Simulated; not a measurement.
# PrSbBa2O6, PBE +U: a self-consistent calculation at fixed positions

Program: an electronic-structure code (development build), plane waves with its own PAW datasets. The cell is a known structure type with other elements put in, at an estimated volume. It was generated, and needn't be a real material.

## Input

Lengths are in Å, energies in eV and positions fractional. Keys for the starting density, mixing and convergence are left out.

```yaml
crystal:
  lattice:
    - [0.0, 4.31887177, 4.31887177]
    - [4.31887177, 0.0, 4.31887177]
    - [4.31887177, 4.31887177, 0.0]
  atoms:
    - { symbol: Pr, position: [0.0, 0.0, 0.0], spin: 2.0 }
    - { symbol: Sb, position: [0.5, 0.5, 0.5] }
    - { symbol: Ba, position: [0.25, 0.25, 0.25] }
    - { symbol: Ba, position: [0.75, 0.75, 0.75] }
    - { symbol: O, position: [0.729226532, 0.270773468, 0.270773468] }
    - { symbol: O, position: [0.270773468, 0.729226532, 0.729226532] }
    - { symbol: O, position: [0.270773468, 0.729226532, 0.270773468] }
    - { symbol: O, position: [0.729226532, 0.270773468, 0.729226532] }
    - { symbol: O, position: [0.270773468, 0.270773468, 0.729226532] }
    - { symbol: O, position: [0.729226532, 0.729226532, 0.270773468] }
kpoints:
  mp_grid: { grid: [4, 4, 4], shift: [0.0, 0.0, 0.0] }
magnetization:
  spin_polarized: true
scf:
  occupations: { method: gaussian, width: 0.061 }
hamiltonian:
  pseudopotentials: { kind: paw }
  xc: pbe
  hubbard:
    projectors: all-electron-ortho-atomic
    sites: [{ species: Pr, l: f, u_eff: 3.73 }]
basis:
  ecutwfc: 420
```

## Result

- Free energy: -28732.9934 eV per cell, -2873.2993 eV per atom (its zero depends on the PAW datasets)
- Energy extrapolated to zero smearing: -28732.9934 eV per cell
- Valence electrons: 84
- k-points at the start of the run: 36 (the crystal's symmetry wasn't imposed)
- Spin: collinear
- Total spin moment of the cell: about 2.0 μB

Electrons near each atom are the smooth valence density's integral over a sphere (radii in Å: Pr 1.40, Sb 1.40, Ba 1.40, O 0.95). The spheres may overlap, only waves up to 11 Å⁻¹ are summed, and the values aren't ionic charges. The spin moments are the program's own, from other spheres that don't overlap.

| Atom | Electrons | Spin moment, μB |
|---|---|---|
| Pr 1 | 10.55 | 1.89 |
| Sb 2 | 14.05 | 0.00 |
| Ba 3 | 7.33 | 0.00 |
| Ba 4 | 7.33 | 0.00 |
| O 5 | 5.71 | -0.01 |
| O 6 | 5.71 | -0.01 |
| O 7 | 5.71 | -0.01 |
| O 8 | 5.71 | -0.01 |
| O 9 | 5.71 | -0.01 |
| O 10 | 5.71 | -0.01 |

Eigenvalues of the Hubbard occupation matrices (spin up; spin down):

- Pr 1 4f: 0.01 0.01 0.02 0.03 0.03 1.00 1.00; 0.00 0.01 0.01 0.01 0.02 0.03 0.03

Long-wave Fourier components of the smooth valence density, as its integral over the cell times exp(-iG·r), in electrons:

| h k l | d, Å | Re | Im |
|---|---|---|---|
| 0 0 1 | 4.987 | -6.91 | 0.00 |
| 0 1 0 | 4.987 | -6.90 | 0.00 |
| 1 0 0 | 4.987 | -6.91 | 0.00 |
| 1 1 1 | 4.987 | -6.91 | 0.00 |
| 0 1 1 | 4.319 | 19.1 | 0.00 |
| 1 0 1 | 4.319 | 19.1 | 0.00 |
| 1 1 0 | 4.319 | 19.1 | 0.00 |
| 0 1 -1 | 3.054 | 13.1 | 0.00 |
| 1 0 -1 | 3.054 | 13.0 | 0.00 |
| 1 1 2 | 3.054 | 13.0 | 0.00 |
| 1 2 1 | 3.054 | 13.1 | 0.00 |
| 1 -1 0 | 3.054 | 13.1 | 0.00 |
| 2 1 1 | 3.054 | 13.0 | 0.00 |
| 0 1 2 | 2.604 | -2.22 | 0.00 |

This state isn't known to be the ground state. An open f shell has many self-consistent states, and a run often ends in a higher one.
